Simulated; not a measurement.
# CaAl2Ge2Ga, r2SCAN: a self-consistent calculation at fixed positions

Program: an electronic-structure code (development build), plane waves with its own PAW datasets. The cell is a crystal's, with a point defect. It was generated, and needn't be a real material.

## Input

Lengths are in Å, energies in eV and positions fractional. Keys for the starting density, mixing and convergence are left out.

```yaml
crystal:
  lattice:
    - [4.608568, 0.013494, 0.052376]
    - [-2.292598, 3.78795, 0.005529]
    - [0.090013, 0.062941, 7.436812]
  atoms:
    - { symbol: Ca, position: [0.992121, 0.005627, 0.002189] }
    - { symbol: Al, position: [0.410217, 0.727702, 0.620478] }
    - { symbol: Al, position: [0.659659, 0.303037, 0.35347] }
    - { symbol: Ge, position: [0.307383, 0.679628, 0.298862] }
    - { symbol: Ge, position: [0.692398, 0.320731, 0.722485] }
    - { symbol: Ga, position: [0.974274, 0.934555, 0.5573] }
kpoints:
  mp_grid: { grid: [5, 5, 3], shift: [0.5, 0.5, 0.5] }
magnetization:
  spin_polarized: false
scf:
  occupations: { method: fermi_dirac }
  lower_state_search: "off"
hamiltonian:
  pseudopotentials: { kind: paw }
  xc: r2scan
basis:
  ecutwfc: 500
```

## Result

- Free energy: -15298.4759 eV per cell, -2549.7460 eV per atom (its zero depends on the PAW datasets)
- Energy extrapolated to zero smearing: -15298.4449 eV per cell
- Valence electrons: 57
- k-points at the start of the run: 38
- Spin: not polarised

Electrons near each atom are the smooth valence density's integral over a sphere (radii in Å: Ca 1.40, Al 1.40, Ge 1.40, Ga 1.40). The spheres may overlap, only waves up to 11 Å⁻¹ are summed, and the values aren't ionic charges.

| Atom | Electrons |
|---|---|
| Ca 1 | 8.27 |
| Al 2 | 2.34 |
| Al 3 | 2.07 |
| Ge 4 | 13.09 |
| Ge 5 | 13.06 |
| Ga 6 | 12.18 |

Long-wave Fourier components of the smooth valence density, as its integral over the cell times exp(-iG·r), in electrons:

| h k l | d, Å | Re | Im |
|---|---|---|---|
| 0 0 1 | 7.434 | -11.9 | 4.31 |
| 1 0 0 | 3.948 | 7.42 | 2.36 |
| 1 -1 0 | 3.929 | 0.11 | -1.81 |
| 0 1 0 | 3.794 | 6.03 | 3.93 |
| 0 0 2 | 3.717 | -5.25 | -4.29 |
| 1 0 1 | 3.529 | -19.2 | 3.09 |
| 1 -1 1 | 3.490 | 15.8 | 4.85 |
| 1 -1 -1 | 3.457 | -13.3 | -1.62 |
| 1 0 -1 | 3.446 | 18.3 | -3.03 |
| 0 1 1 | 3.403 | 15.8 | -2.21 |
| 0 1 -1 | 3.357 | -15.7 | -8.21 |
| 1 0 2 | 2.746 | 25.7 | -6.18 |
| 1 -1 2 | 2.715 | 15.5 | -7.43 |
| 1 -1 -2 | 2.685 | 29.2 | 6.88 |

This state isn't known to be the ground state.
